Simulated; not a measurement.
# Se6Ge2, r2SCAN: a self-consistent calculation at fixed positions

Program: an electronic-structure code (development build), plane waves with its own PAW datasets. The cell is a known structure type with other elements put in, then strained and with its atoms displaced. It was generated, and needn't be a real material.

## Input

Lengths are in Å, energies in eV and positions fractional. Keys for the starting density, mixing and convergence are left out.

```yaml
crystal:
  lattice:
    - [5.674, 0.002299, 0.000755]
    - [0.002299, 5.680343, 0.003703]
    - [0.000755, 0.003703, 5.687584]
  atoms:
    - { symbol: Se, position: [0.207683, 0.039956, 0.544599] }
    - { symbol: Se, position: [0.526264, 0.784163, 0.992098] }
    - { symbol: Se, position: [0.715734, 0.050695, 0.495784] }
    - { symbol: Se, position: [0.479846, 0.277311, 0.017184] }
    - { symbol: Se, position: [0.983232, 0.494233, 0.754176] }
    - { symbol: Se, position: [0.009904, 0.460833, 0.247944] }
    - { symbol: Ge, position: [0.031094, 0.991716, 0.970212] }
    - { symbol: Ge, position: [0.473494, 0.495343, 0.471647] }
kpoints:
  mp_grid: { grid: [3, 3, 3], shift: [0.0, 0.5, 0.0] }
magnetization:
  spin_polarized: false
scf:
  occupations: { method: gaussian, width: 0.0228 }
  lower_state_search: "off"
hamiltonian:
  pseudopotentials: { kind: paw }
  xc: r2scan
basis:
  ecutwfc: 500
```

## Result

- Free energy: -41469.9888 eV per cell, -5183.7486 eV per atom (its zero depends on the PAW datasets)
- Energy extrapolated to zero smearing: -41469.9871 eV per cell
- Valence electrons: 124
- k-points at the start of the run: 14
- Spin: not polarised

Electrons near each atom are the smooth valence density's integral over a sphere (radii in Å: Se 1.40, Ge 1.40). The spheres may overlap, only waves up to 11 Å⁻¹ are summed, and the values aren't ionic charges.

| Atom | Electrons |
|---|---|
| Se 1 | 14.79 |
| Se 2 | 14.72 |
| Se 3 | 14.70 |
| Se 4 | 14.74 |
| Se 5 | 14.73 |
| Se 6 | 14.72 |
| Ge 7 | 12.38 |
| Ge 8 | 12.30 |

Long-wave Fourier components of the smooth valence density, as its integral over the cell times exp(-iG·r), in electrons:

| h k l | d, Å | Re | Im |
|---|---|---|---|
| 0 0 1 | 5.688 | 1.06 | 2.82 |
| 0 1 0 | 5.680 | -0.11 | -11.7 |
| 1 0 0 | 5.674 | 0.77 | -3.08 |
| 0 1 1 | 4.022 | -6.12 | 14.7 |
| 1 0 1 | 4.017 | -2.35 | 5.17 |
| 0 1 -1 | 4.016 | 1.84 | 0.72 |
| 1 0 -1 | 4.016 | -5.14 | -6.01 |
| 1 1 0 | 4.016 | -5.90 | -2.66 |
| 1 -1 0 | 4.013 | -0.23 | 2.19 |
| 1 1 1 | 3.282 | -0.06 | -3.27 |
| 1 -1 -1 | 3.280 | -3.75 | -4.29 |
| 1 1 -1 | 3.279 | -10.8 | -2.83 |
| 1 -1 1 | 3.278 | 8.77 | -2.59 |
| 0 0 2 | 2.844 | 36.0 | 0.68 |

This state isn't known to be the ground state.
